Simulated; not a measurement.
# Ir6Hf2, PBE: a self-consistent calculation at fixed positions

Program: an electronic-structure code (development build), plane waves with its own PAW datasets. The cell is strained, with displaced atoms. It was generated, and needn't be a real material.

## Input

Lengths are in Å, energies in eV and positions fractional. Keys for the starting density, mixing and convergence are left out.

```yaml
crystal:
  lattice:
    - [7.844196, 0.006577, 6.0e-05]
    - [0.003288, 3.923764, 0.000789]
    - [3.0e-05, 0.000789, 3.919802]
  atoms:
    - { symbol: Ir, position: [0.012006, 0.498884, 0.523699] }
    - { symbol: Ir, position: [0.48268, 0.460753, 0.562902] }
    - { symbol: Ir, position: [0.248601, 0.021463, 0.493453] }
    - { symbol: Ir, position: [0.738359, 0.027735, 0.51069] }
    - { symbol: Ir, position: [0.240352, 0.433106, 0.981314] }
    - { symbol: Ir, position: [0.761966, 0.557895, 0.057691] }
    - { symbol: Hf, position: [0.996928, 0.981653, 0.929989] }
    - { symbol: Hf, position: [0.530983, 0.989282, 0.962268] }
kpoints:
  mp_grid: { grid: [3, 5, 5], shift: [0.5, 0.5, 0.0] }
magnetization:
  spin_polarized: false
scf:
  occupations: { method: fermi_dirac }
  lower_state_search: "off"
hamiltonian:
  pseudopotentials: { kind: paw }
  xc: pbe
basis:
  ecutwfc: 420
```

## Result

- Free energy: -103056.6486 eV per cell, -12882.0811 eV per atom (its zero depends on the PAW datasets)
- Energy extrapolated to zero smearing: -103056.5543 eV per cell
- Valence electrons: 154
- k-points at the start of the run: 38
- Spin: not polarised

Electrons near each atom are the smooth valence density's integral over a sphere (radii in Å: Ir 1.40, Hf 1.40). The spheres may overlap, only waves up to 11 Å⁻¹ are summed, and the values aren't ionic charges.

| Atom | Electrons |
|---|---|
| Ir 1 | 16.36 |
| Ir 2 | 16.36 |
| Ir 3 | 16.33 |
| Ir 4 | 16.38 |
| Ir 5 | 16.36 |
| Ir 6 | 16.32 |
| Hf 7 | 24.67 |
| Hf 8 | 24.70 |

Long-wave Fourier components of the smooth valence density, as its integral over the cell times exp(-iG·r), in electrons:

| h k l | d, Å | Re | Im |
|---|---|---|---|
| 1 0 0 | 7.844 | 1.62 | 2.24 |
| 0 1 0 | 3.924 | 17.7 | -3.81 |
| 2 0 0 | 3.922 | 14.3 | -7.80 |
| 0 0 1 | 3.920 | 13.6 | 17.4 |
| 1 1 0 | 3.512 | -11.2 | 9.60 |
| 1 -1 0 | 3.507 | 6.63 | 1.96 |
| 1 0 1 | 3.506 | 4.20 | 6.09 |
| 1 0 -1 | 3.506 | -3.20 | 4.53 |
| 2 1 0 | 2.776 | 12.2 | -4.04 |
| 0 1 1 | 2.774 | 15.2 | 15.5 |
| 0 1 -1 | 2.773 | 12.2 | -1.29 |
| 2 0 1 | 2.772 | 14.6 | 13.1 |
| 2 0 -1 | 2.772 | 11.9 | -21.7 |
| 2 -1 0 | 2.772 | 13.0 | -11.9 |

This state isn't known to be the ground state.
